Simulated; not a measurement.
# BiAgCs2Br6, a composed functional: a self-consistent calculation at fixed positions

Program: an electronic-structure code (development build), plane waves with its own PAW datasets. The cell is strained, with displaced atoms. It was generated, and needn't be a real material.

## Input

Lengths are in Å, energies in eV and positions fractional. Keys for the starting density, mixing and convergence are left out.

```yaml
crystal:
  lattice:
    - [-0.161373, 5.565761, 5.42788]
    - [5.641715, -0.049321, 5.315828]
    - [5.591763, 5.403757, 0.000631]
  atoms:
    - { symbol: Bi, position: [0.992025, 0.021727, 0.924975] }
    - { symbol: Ag, position: [0.498421, 0.54892, 0.4514] }
    - { symbol: Cs, position: [0.204576, 0.254953, 0.230306] }
    - { symbol: Cs, position: [0.697794, 0.784461, 0.721103] }
    - { symbol: Br, position: [0.27935, 0.722973, 0.25684] }
    - { symbol: Br, position: [0.247993, 0.709766, 0.754702] }
    - { symbol: Br, position: [0.783784, 0.25458, 0.742671] }
    - { symbol: Br, position: [0.749778, 0.245544, 0.230374] }
    - { symbol: Br, position: [0.231107, 0.22398, 0.752116] }
    - { symbol: Br, position: [0.789335, 0.745545, 0.259486] }
kpoints:
  mp_grid: { grid: [3, 3, 3], shift: [0.5, 0.5, 0.5] }
magnetization:
  spin_polarized: false
scf:
  occupations: { method: fermi_dirac }
  lower_state_search: "off"
hamiltonian:
  pseudopotentials: { kind: paw }
  xc: { exchange: { slater: 0.33, rpw86: 0.67 }, correlation: lyp }
basis:
  ecutwfc: 420
```

## Result

- Free energy: -47703.4403 eV per cell, -4770.3440 eV per atom (its zero depends on the PAW datasets)
- Energy extrapolated to zero smearing: -47703.4402 eV per cell
- Valence electrons: 94
- k-points at the start of the run: 14
- Spin: not polarised

Electrons near each atom are the smooth valence density's integral over a sphere (radii in Å: Bi 1.40, Ag 1.40, Cs 1.40, Br 1.40). The spheres may overlap, only waves up to 11 Å⁻¹ are summed, and the values aren't ionic charges.

| Atom | Electrons |
|---|---|
| Bi 1 | 13.17 |
| Ag 2 | 18.13 |
| Cs 3 | 6.65 |
| Cs 4 | 6.65 |
| Br 5 | 6.22 |
| Br 6 | 6.10 |
| Br 7 | 6.43 |
| Br 8 | 6.05 |
| Br 9 | 6.22 |
| Br 10 | 6.16 |

Long-wave Fourier components of the smooth valence density, as its integral over the cell times exp(-iG·r), in electrons:

| h k l | d, Å | Re | Im |
|---|---|---|---|
| 1 0 0 | 6.541 | -2.55 | 0.10 |
| 0 1 0 | 6.364 | -4.38 | 3.35 |
| 1 1 1 | 6.299 | -2.61 | 3.92 |
| 0 0 1 | 6.294 | -5.45 | 0.17 |
| 0 1 1 | 5.694 | 26.5 | 2.94 |
| 1 0 1 | 5.506 | 25.8 | 7.18 |
| 1 1 0 | 5.370 | 26.2 | -8.14 |
| 1 -1 0 | 4.034 | 24.0 | 12.5 |
| 1 0 -1 | 3.945 | 23.6 | -8.05 |
| 1 1 2 | 3.886 | 19.9 | 14.9 |
| 2 1 1 | 3.884 | 23.5 | 14.6 |
| 1 2 1 | 3.869 | 24.6 | -3.92 |
| 0 1 -1 | 3.806 | 20.0 | -17.1 |
| 1 -1 -1 | 3.466 | -3.99 | -2.58 |

This state isn't known to be the ground state.
